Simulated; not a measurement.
# Ir2La2In4, PBEsol: a self-consistent calculation at fixed positions

Program: an electronic-structure code (development build), plane waves with its own PAW datasets. The cell is a known structure type with other elements put in, at an estimated volume. It was generated, and needn't be a real material.

## Input

Lengths are in Å, energies in eV and positions fractional. Keys for the starting density, mixing and convergence are left out.

```yaml
crystal:
  lattice:
    - [4.517953, 0.0, 0.0]
    - [2.258976, -5.169639, 0.0]
    - [0.0, 0.0, -8.01478]
  atoms:
    - { symbol: Ir, position: [0.78927, 0.42146, 0.75] }
    - { symbol: Ir, position: [0.21073, 0.57854, 0.25] }
    - { symbol: La, position: [0.06437, 0.87126, 0.75] }
    - { symbol: La, position: [0.93563, 0.12874, 0.25] }
    - { symbol: In, position: [0.35174, 0.29652, 0.94903] }
    - { symbol: In, position: [0.64826, 0.70348, 0.44903] }
    - { symbol: In, position: [0.64826, 0.70348, 0.05097] }
    - { symbol: In, position: [0.35174, 0.29652, 0.55097] }
kpoints:
  mp_grid: { grid: [4, 4, 3], shift: [0.0, 0.0, 0.0] }
magnetization:
  spin_polarized: false
scf:
  occupations: { method: fermi_dirac }
  lower_state_search: "off"
hamiltonian:
  pseudopotentials: { kind: paw }
  xc: pbesol
basis:
  ecutwfc: 420
```

## Result

- Free energy: -58026.8913 eV per cell, -7253.3614 eV per atom (its zero depends on the PAW datasets)
- Energy extrapolated to zero smearing: -58026.8175 eV per cell
- Valence electrons: 108
- k-points at the start of the run: 14
- Spin: not polarised

Electrons near each atom are the smooth valence density's integral over a sphere (radii in Å: Ir 1.40, La 1.40, In 1.40). The spheres may overlap, only waves up to 11 Å⁻¹ are summed, and the values aren't ionic charges.

| Atom | Electrons |
|---|---|
| Ir 1 | 15.98 |
| Ir 2 | 15.98 |
| La 3 | 8.26 |
| La 4 | 8.26 |
| In 5 | 11.57 |
| In 6 | 11.57 |
| In 7 | 11.57 |
| In 8 | 11.57 |

Long-wave Fourier components of the smooth valence density, as its integral over the cell times exp(-iG·r), in electrons:

| h k l | d, Å | Re | Im |
|---|---|---|---|
| 0 1 0 | 5.170 | -26.8 | 0.00 |
| 0 1 1 | 4.344 | 14.9 | 0.00 |
| 0 1 -1 | 4.344 | -14.9 | 0.00 |
| 1 0 0 | 4.140 | -5.14 | 0.00 |
| 1 1 0 | 4.140 | -5.14 | 0.00 |
| 0 0 2 | 4.007 | -7.16 | 0.00 |
| 1 0 1 | 3.678 | -9.85 | 0.00 |
| 1 0 -1 | 3.678 | 9.85 | 0.00 |
| 1 1 1 | 3.678 | 9.85 | 0.00 |
| 1 1 -1 | 3.678 | -9.85 | 0.00 |
| 0 1 2 | 3.167 | 5.24 | 0.00 |
| 0 1 -2 | 3.167 | 5.24 | 0.00 |
| 1 0 2 | 2.879 | -25.5 | 0.00 |
| 1 0 -2 | 2.879 | -25.5 | 0.00 |

This state isn't known to be the ground state.
